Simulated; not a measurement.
# S4As4Ni4, PBE: a self-consistent calculation at fixed positions

Program: an electronic-structure code (development build), plane waves with its own PAW datasets. The cell is a slab in vacuum. It was generated, and needn't be a real material.

## Input

Lengths are in Å, energies in eV and positions fractional. Keys for the starting density, mixing and convergence are left out.

```yaml
crystal:
  lattice:
    - [5.744013, 0.0, 0.0]
    - [-0.076656, -5.880757, 0.0]
    - [0.0, 0.0, 15.798671]
  atoms:
    - { symbol: S, position: [0.642033, 0.678788, 0.111658] }
    - { symbol: S, position: [0.855181, 0.108201, 0.362995] }
    - { symbol: S, position: [0.087731, 0.318684, 0.181615] }
    - { symbol: S, position: [0.341787, 0.872871, 0.28592] }
    - { symbol: As, position: [0.401567, 0.367276, 0.006697] }
    - { symbol: As, position: [0.066182, 0.908635, 0.096659] }
    - { symbol: As, position: [0.89844, 0.610503, 0.259045] }
    - { symbol: As, position: [0.591166, 0.085751, 0.20945] }
    - { symbol: Ni, position: [0.01007, 0.000472, 0.240717] }
    - { symbol: Ni, position: [0.489658, 0.470943, 0.229763] }
    - { symbol: Ni, position: [0.503358, 0.014486, 0.053419] }
    - { symbol: Ni, position: [0.991131, 0.549681, 0.049218] }
kpoints:
  mp_grid: { grid: [3, 3, 1], shift: [0.5, 0.0, 0.0] }
magnetization:
  spin_polarized: false
scf:
  occupations: { method: fermi_dirac }
  lower_state_search: "off"
hamiltonian:
  pseudopotentials: { kind: paw }
  xc: pbe
basis:
  ecutwfc: 420
```

## Result

- Free energy: -46387.9117 eV per cell, -3865.6593 eV per atom (its zero depends on the PAW datasets)
- Energy extrapolated to zero smearing: -46387.7578 eV per cell
- Valence electrons: 156
- k-points at the start of the run: 5
- Spin: not polarised

Electrons near each atom are the smooth valence density's integral over a sphere (radii in Å: S 1.32, As 1.40, Ni 1.38). The spheres may overlap, only waves up to 11 Å⁻¹ are summed, and the values aren't ionic charges.

| Atom | Electrons |
|---|---|
| S 1 | 5.28 |
| S 2 | 5.06 |
| S 3 | 5.40 |
| S 4 | 5.34 |
| As 5 | 13.75 |
| As 6 | 13.93 |
| As 7 | 13.84 |
| As 8 | 14.07 |
| Ni 9 | 18.32 |
| Ni 10 | 17.43 |
| Ni 11 | 17.51 |
| Ni 12 | 17.40 |

Long-wave Fourier components of the smooth valence density, as the integral over the cell of the density times exp(-iG·r), in electrons:

| h k l | d, Å | Re | Im |
|---|---|---|---|
| 0 0 1 | 15.799 | 68.3 | -104 |
| 0 0 2 | 7.899 | -21.5 | -48.1 |
| 0 1 0 | 5.881 | 7.53 | -0.12 |
| 1 0 0 | 5.744 | 2.15 | 2.12 |
| 0 1 1 | 5.511 | 0.91 | -11.0 |
| 0 1 -1 | 5.511 | -5.74 | 10.3 |
| 1 0 1 | 5.398 | 1.59 | -16.6 |
| 1 0 -1 | 5.398 | -15.7 | -2.12 |
| 0 0 3 | 5.266 | 12.4 | 10.4 |
| 0 1 2 | 4.717 | -2.47 | -9.16 |
| 0 1 -2 | 4.717 | -12.4 | 3.93 |
| 1 0 2 | 4.645 | -10.7 | -13.8 |
| 1 0 -2 | 4.645 | -5.13 | -15.2 |
| 1 -1 0 | 4.136 | 4.73 | -25.1 |

This state isn't known to be the ground state. Spin polarisation was switched off, and a magnetic state may lie much lower.
